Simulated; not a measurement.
# VPt3, revPBE with spin-orbit coupling: a self-consistent calculation at fixed positions

Program: an electronic-structure code (development build), plane waves with its own PAW datasets. The cell is strained, with displaced atoms. It was generated, and needn't be a real material.

## Input

Lengths are in Å, energies in eV and positions fractional. Keys for the starting density, mixing and convergence are left out.

```yaml
crystal:
  lattice:
    - [0.035135, 3.803491, -0.042533]
    - [3.885756, 0.035135, -0.058617]
    - [2.019837, 1.962408, -3.935939]
  atoms:
    - { symbol: V, position: [0.99884, 0.990655, 0.017349], spin: 2, spin_axis: [0.41735, 0.40548, -0.81327] }
    - { symbol: Pt, position: [0.49662, 0.511944, 0.001981] }
    - { symbol: Pt, position: [0.756014, 0.260132, 0.495888] }
    - { symbol: Pt, position: [0.235808, 0.748589, 0.506786] }
kpoints:
  mp_grid: { grid: [5, 5, 5], shift: [0.5, 0.0, 0.0] }
magnetization:
  noncollinear: true
  spin_orbit: true
scf:
  occupations: { method: fermi_dirac }
hamiltonian:
  pseudopotentials: { kind: paw_fr }
  xc: revpbe
basis:
  ecutwfc: 420
```

## Result

- Free energy: -40619.4708 eV per cell, -10154.8677 eV per atom (its zero depends on the PAW datasets)
- Energy extrapolated to zero smearing: -40619.4118 eV per cell
- Valence electrons: 67
- k-points at the start of the run: 125
- Spin: spinor wavefunctions
- Total spin moment of the cell: about (0.0, 0.0, -0.4) μB

Electrons near each atom are the smooth valence density's integral over a sphere (radii in Å: V 1.40, Pt 1.40). The spheres may overlap, only waves up to 11 Å⁻¹ are summed, and the values aren't ionic charges. The spin moments are the program's own, under a smooth weight round each atom that overlaps its neighbours', so an atom can show some of a neighbour's spin and they needn't add up to the total.

| Atom | Electrons | Spin moment (x, y, z), μB |
|---|---|---|
| V 1 | 12.34 | -0.01, -0.04, -0.36 |
| Pt 2 | 17.25 | 0.00, 0.00, 0.02 |
| Pt 3 | 17.24 | 0.00, 0.00, 0.01 |
| Pt 4 | 17.24 | 0.00, 0.00, 0.01 |

Long-wave Fourier components of the smooth valence density, as its integral over the cell times exp(-iG·r), in electrons:

| h k l | d, Å | Re | Im |
|---|---|---|---|
| 0 0 1 | 3.883 | -3.43 | -1.01 |
| 0 1 1 | 3.516 | -3.02 | 0.62 |
| 1 0 1 | 3.445 | -3.79 | -1.05 |
| 0 1 0 | 3.433 | -3.90 | 1.48 |
| 1 0 0 | 3.386 | -1.46 | -0.15 |
| 1 1 1 | 2.741 | -2.14 | -0.79 |
| 1 -1 0 | 2.693 | -2.11 | -0.50 |
| 1 1 2 | 2.280 | 29.8 | -1.89 |
| 1 -1 -1 | 2.219 | 28.7 | 2.10 |
| 1 -1 1 | 2.208 | 28.5 | 0.28 |
| 1 1 0 | 2.202 | 28.4 | -0.01 |
| 0 1 2 | 2.185 | -0.70 | -0.27 |
| 1 0 2 | 2.162 | -1.29 | -1.28 |
| 0 1 -1 | 2.125 | -0.10 | 1.45 |

This state isn't known to be the ground state.
